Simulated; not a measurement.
# Ba2S2B2F8, r2SCAN: a self-consistent calculation at fixed positions

Program: an electronic-structure code (development build), plane waves with its own PAW datasets. The cell is a known structure type with other elements put in, at an estimated volume. It was generated, and needn't be a real material.

## Input

Lengths are in Å, energies in eV and positions fractional. Keys for the starting density, mixing and convergence are left out.

```yaml
crystal:
  lattice:
    - [5.100685, 0.0, 0.0]
    - [0.0, 9.12328, 0.0]
    - [0.0, 0.0, 4.618715]
  atoms:
    - { symbol: Ba, position: [0.0, 0.70204, 0.9777] }
    - { symbol: Ba, position: [0.5, 0.29796, 0.4777] }
    - { symbol: S, position: [0.5, 0.51853, 0.9849] }
    - { symbol: S, position: [0.0, 0.48147, 0.4849] }
    - { symbol: B, position: [0.5, 0.8673, 0.403] }
    - { symbol: B, position: [0.0, 0.1327, 0.903] }
    - { symbol: F, position: [0.5, 0.8561, 0.1041] }
    - { symbol: F, position: [0.0, 0.1439, 0.6041] }
    - { symbol: F, position: [0.2811, 0.7988, 0.468] }
    - { symbol: F, position: [0.2189, 0.2012, 0.968] }
    - { symbol: F, position: [0.7189, 0.7988, 0.468] }
    - { symbol: F, position: [0.7811, 0.2012, 0.968] }
    - { symbol: F, position: [0.5, 0.0085, 0.477] }
    - { symbol: F, position: [0.0, 0.9915, 0.977] }
kpoints:
  mp_grid: { grid: [4, 2, 4], shift: [0.0, 0.0, 0.5] }
magnetization:
  spin_polarized: false
scf:
  occupations: { method: fermi_dirac }
  lower_state_search: "off"
hamiltonian:
  pseudopotentials: { kind: paw }
  xc: r2scan
basis:
  ecutwfc: 500
```

## Result

- Free energy: -20548.1581 eV per cell, -1467.7256 eV per atom (its zero depends on the PAW datasets)
- Energy extrapolated to zero smearing: -20548.1211 eV per cell
- Valence electrons: 94
- k-points at the start of the run: 12
- Spin: not polarised

Electrons near each atom are the smooth valence density's integral over a sphere (radii in Å: Ba 1.40, S 1.32, B 1.15, F 0.96). The spheres may overlap, only waves up to 11 Å⁻¹ are summed, and the values aren't ionic charges.

| Atom | Electrons |
|---|---|
| Ba 1 | 7.36 |
| Ba 2 | 7.36 |
| S 3 | 5.12 |
| S 4 | 5.12 |
| B 5 | 7.49 |
| B 6 | 7.49 |
| F 7 | 6.91 |
| F 8 | 6.91 |
| F 9 | 6.95 |
| F 10 | 6.95 |
| F 11 | 6.95 |
| F 12 | 6.95 |
| F 13 | 6.93 |
| F 14 | 6.93 |

Long-wave Fourier components of the smooth valence density, as its integral over the cell times exp(-iG·r), in electrons:

| h k l | d, Å | Re | Im |
|---|---|---|---|
| 0 1 0 | 9.123 | 17.8 | 0.00 |
| 0 2 0 | 4.562 | -12.9 | 0.00 |
| 1 1 0 | 4.452 | 0.00 | -6.53 |
| 1 -1 0 | 4.452 | 0.00 | 6.53 |
| 0 1 1 | 4.121 | 10.5 | -5.66 |
| 0 1 -1 | 4.121 | -10.5 | -5.66 |
| 1 0 1 | 3.424 | 10.8 | 11.8 |
| 1 0 -1 | 3.424 | 10.8 | -11.8 |
| 1 2 0 | 3.400 | 0.00 | -18.6 |
| 1 -2 0 | 3.400 | 0.00 | 18.6 |
| 0 2 1 | 3.246 | 11.4 | -10.5 |
| 0 2 -1 | 3.246 | -11.4 | -10.5 |
| 1 1 1 | 3.205 | 11.7 | 7.35 |
| 1 1 -1 | 3.205 | 11.7 | -7.35 |

This state isn't known to be the ground state.
